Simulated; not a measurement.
# Bi2Fe2O6, a composed functional: a self-consistent calculation at fixed positions

Program: an electronic-structure code (development build), plane waves with its own PAW datasets. The cell matches entry 2102915 of the Crystallography Open Database, at 0.985 times its volume per atom.

## Input

Lengths are in Å, energies in eV and positions fractional. Keys for the starting density, mixing and convergence are left out.

```yaml
crystal:
  lattice:
    - [2.78577009, 1.60836958, 4.62409861]
    - [-2.78577009, 1.60836958, 4.62409861]
    - [0.0, -3.21673916, 4.62409861]
  atoms:
    - { symbol: Bi, position: [0.0, 0.0, 0.0] }
    - { symbol: Bi, position: [0.5, 0.5, 0.5] }
    - { symbol: Fe, position: [0.22153, 0.22153, 0.22153] }
    - { symbol: Fe, position: [0.72153, 0.72153, 0.72153] }
    - { symbol: O, position: [0.40139, 0.52219, 0.93599] }
    - { symbol: O, position: [0.93599, 0.40139, 0.52219] }
    - { symbol: O, position: [0.52219, 0.93599, 0.40139] }
    - { symbol: O, position: [0.43599, 0.02219, 0.90139] }
    - { symbol: O, position: [0.02219, 0.90139, 0.43599] }
    - { symbol: O, position: [0.90139, 0.43599, 0.02219] }
kpoints:
  mp_grid: { grid: [4, 4, 4], shift: [0.5, 0.5, 0.5] }
magnetization:
  spin_polarized: false
scf:
  occupations: { method: fermi_dirac, width: 0.0341 }
  lower_state_search: "off"
hamiltonian:
  pseudopotentials: { kind: paw }
  xc: { exchange: rpbe, correlation: pbe }
basis:
  ecutwfc: 420
```

## Result

- Free energy: -37205.0314 eV per cell, -3720.5031 eV per atom (its zero depends on the PAW datasets)
- Energy extrapolated to zero smearing: -37205.0117 eV per cell
- Valence electrons: 98
- k-points at the start of the run: 10
- Spin: not polarised

Electrons near each atom are the smooth valence density's integral over a sphere (radii in Å: Bi 1.40, Fe 1.40, O 0.95). The spheres may overlap, only waves up to 11 Å⁻¹ are summed, and the values aren't ionic charges.

| Atom | Electrons |
|---|---|
| Bi 1 | 12.63 |
| Bi 2 | 12.63 |
| Fe 3 | 16.13 |
| Fe 4 | 16.13 |
| O 5 | 5.64 |
| O 6 | 5.64 |
| O 7 | 5.64 |
| O 8 | 5.64 |
| O 9 | 5.64 |
| O 10 | 5.64 |

Long-wave Fourier components of the smooth valence density, as its integral over the cell times exp(-iG·r), in electrons:

| h k l | d, Å | Re | Im |
|---|---|---|---|
| 0 1 1 | 3.961 | -10.4 | -15.6 |
| 1 0 1 | 3.961 | -10.4 | -15.6 |
| 1 1 0 | 3.961 | -10.4 | -15.6 |
| 1 2 1 | 2.816 | 26.6 | 8.28 |
| 1 1 2 | 2.816 | 26.6 | 8.28 |
| 2 1 1 | 2.816 | 26.6 | 8.28 |
| 0 1 -1 | 2.786 | 26.8 | 0.00 |
| 1 0 -1 | 2.786 | 26.8 | 0.00 |
| 1 -1 0 | 2.786 | 26.8 | 0.00 |
| 0 1 2 | 2.386 | -8.21 | 6.68 |
| 0 2 1 | 2.386 | 8.21 | -6.68 |
| 1 2 0 | 2.386 | -8.21 | 6.68 |
| 1 0 2 | 2.386 | 8.21 | -6.68 |
| 2 0 1 | 2.386 | -8.21 | 6.68 |

This state isn't known to be the ground state.
